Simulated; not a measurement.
# Pt3Lu, a composed functional: a self-consistent calculation at fixed positions

Program: an electronic-structure code (development build), plane waves with its own PAW datasets. The cell is strained, with displaced atoms. It was generated, and needn't be a real material.

## Input

Lengths are in Å, energies in eV and positions fractional. Keys for the starting density, mixing and convergence are left out.

```yaml
crystal:
  lattice:
    - [4.08268, -0.003263, -0.032212]
    - [-0.003263, 4.085667, -0.008548]
    - [-0.032212, -0.008548, 3.975399]
  atoms:
    - { symbol: Pt, position: [0.909585, 0.470172, 0.47893] }
    - { symbol: Pt, position: [0.502386, 0.001348, 0.512297] }
    - { symbol: Pt, position: [0.478741, 0.449906, 0.942872] }
    - { symbol: Lu, position: [0.070976, 0.956244, 0.980715] }
kpoints:
  mp_grid: { grid: [5, 5, 5], shift: [0.5, 0.0, 0.0] }
magnetization:
  spin_polarized: false
scf:
  occupations: { method: fermi_dirac }
  lower_state_search: "off"
hamiltonian:
  pseudopotentials: { kind: paw }
  xc: { exchange: r2scan, correlation: pbe }
basis:
  ecutwfc: 500
```

## Result

- Free energy: -52349.0903 eV per cell, -13087.2726 eV per atom (its zero depends on the PAW datasets)
- Energy extrapolated to zero smearing: -52349.0485 eV per cell
- Valence electrons: 79
- k-points at the start of the run: 63
- Spin: not polarised

Electrons near each atom are the smooth valence density's integral over a sphere (radii in Å: Pt 1.40, Lu 1.40). The spheres may overlap, only waves up to 11 Å⁻¹ are summed, and the values aren't ionic charges.

| Atom | Electrons |
|---|---|
| Pt 1 | 17.19 |
| Pt 2 | 17.30 |
| Pt 3 | 17.28 |
| Lu 4 | 23.24 |

Long-wave Fourier components of the smooth valence density, as its integral over the cell times exp(-iG·r), in electrons:

| h k l | d, Å | Re | Im |
|---|---|---|---|
| 0 1 0 | 4.086 | 6.53 | -1.42 |
| 1 0 0 | 4.082 | 2.43 | -2.99 |
| 0 0 1 | 3.975 | 5.52 | 6.37 |
| 1 -1 0 | 2.890 | 2.68 | -16.9 |
| 1 1 0 | 2.885 | 7.84 | -5.29 |
| 1 0 -1 | 2.871 | 4.87 | -10.5 |
| 0 1 -1 | 2.855 | 6.12 | 2.83 |
| 0 1 1 | 2.843 | 6.76 | 4.12 |
| 1 0 1 | 2.825 | 9.04 | -17.8 |
| 1 1 -1 | 2.351 | 37.0 | 1.83 |
| 1 -1 -1 | 2.347 | 32.8 | -12.4 |
| 1 -1 1 | 2.328 | 35.1 | -3.40 |
| 1 1 1 | 2.319 | 33.0 | 10.6 |
| 0 2 0 | 2.043 | 29.1 | 12.9 |

This state isn't known to be the ground state.
